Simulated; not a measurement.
# Pr4Au2P4O2, PBE: a self-consistent calculation at fixed positions

Program: an electronic-structure code (development build), plane waves with its own PAW datasets. The cell is a known structure type with other elements put in, then strained and with its atoms displaced. It was generated, and needn't be a real material.

## Input

Lengths are in Å, energies in eV and positions fractional. Keys for the starting density, mixing and convergence are left out.

```yaml
crystal:
  lattice:
    - [0.130672, 4.058911, 0.08411]
    - [7.580011, -1.796293, -0.089977]
    - [-0.901867, 1.849407, -7.194134]
  atoms:
    - { symbol: Pr, position: [0.132178, 0.959044, 0.684015] }
    - { symbol: Pr, position: [0.877912, 0.04324, 0.311903] }
    - { symbol: Pr, position: [0.186087, 0.617108, 0.265294] }
    - { symbol: Pr, position: [0.795897, 0.377893, 0.731003] }
    - { symbol: Au, position: [0.431393, 0.704781, 0.867934] }
    - { symbol: Au, position: [0.595342, 0.302411, 0.124184] }
    - { symbol: P, position: [0.134319, 0.280328, 0.966434] }
    - { symbol: P, position: [0.847651, 0.726594, 0.018921] }
    - { symbol: P, position: [0.547629, 0.641478, 0.544965] }
    - { symbol: P, position: [0.465851, 0.360109, 0.447855] }
    - { symbol: O, position: [0.276216, 0.93106, 0.368532] }
    - { symbol: O, position: [0.699314, 0.057298, 0.644415] }
kpoints:
  mp_grid: { grid: [5, 3, 3], shift: [0.0, 0.0, 0.5] }
magnetization:
  spin_polarized: false
scf:
  occupations: { method: fermi_dirac }
  lower_state_search: "off"
hamiltonian:
  pseudopotentials: { kind: paw }
  xc: pbe
basis:
  ecutwfc: 420
```

## Result

- Free energy: -58206.5887 eV per cell, -4850.5491 eV per atom (its zero depends on the PAW datasets)
- Energy extrapolated to zero smearing: -58205.7922 eV per cell
- Valence electrons: 122
- k-points at the start of the run: 23
- Spin: not polarised

Electrons near each atom are the smooth valence density's integral over a sphere (radii in Å: Pr 1.40, Au 1.40, P 1.39, O 0.95). The spheres may overlap, only waves up to 11 Å⁻¹ are summed, and the values aren't ionic charges.

| Atom | Electrons |
|---|---|
| Pr 1 | 10.63 |
| Pr 2 | 10.55 |
| Pr 3 | 10.52 |
| Pr 4 | 10.55 |
| Au 5 | 18.28 |
| Au 6 | 18.25 |
| P 7 | 4.95 |
| P 8 | 4.99 |
| P 9 | 4.90 |
| P 10 | 4.90 |
| O 11 | 5.73 |
| O 12 | 5.73 |

Long-wave Fourier components of the smooth valence density, as its integral over the cell times exp(-iG·r), in electrons:

| h k l | d, Å | Re | Im |
|---|---|---|---|
| 0 1 0 | 7.575 | -1.65 | 0.28 |
| 0 0 1 | 7.237 | 6.02 | 0.98 |
| 0 1 -1 | 5.591 | -5.04 | -1.52 |
| 0 1 1 | 4.936 | -26.2 | 0.33 |
| 1 0 0 | 3.902 | -12.9 | 2.27 |
| 0 2 0 | 3.788 | -7.92 | 1.63 |
| 1 0 1 | 3.758 | -12.8 | -0.56 |
| 1 -1 0 | 3.736 | -9.75 | -0.49 |
| 1 -1 1 | 3.721 | -10.7 | 1.62 |
| 0 0 2 | 3.619 | -17.3 | 0.15 |
| 0 2 -1 | 3.541 | -24.9 | 1.32 |
| 0 1 -2 | 3.435 | 20.5 | -0.76 |
| 1 1 0 | 3.252 | 33.3 | -2.06 |
| 0 2 1 | 3.197 | -26.9 | -0.37 |

This state isn't known to be the ground state.
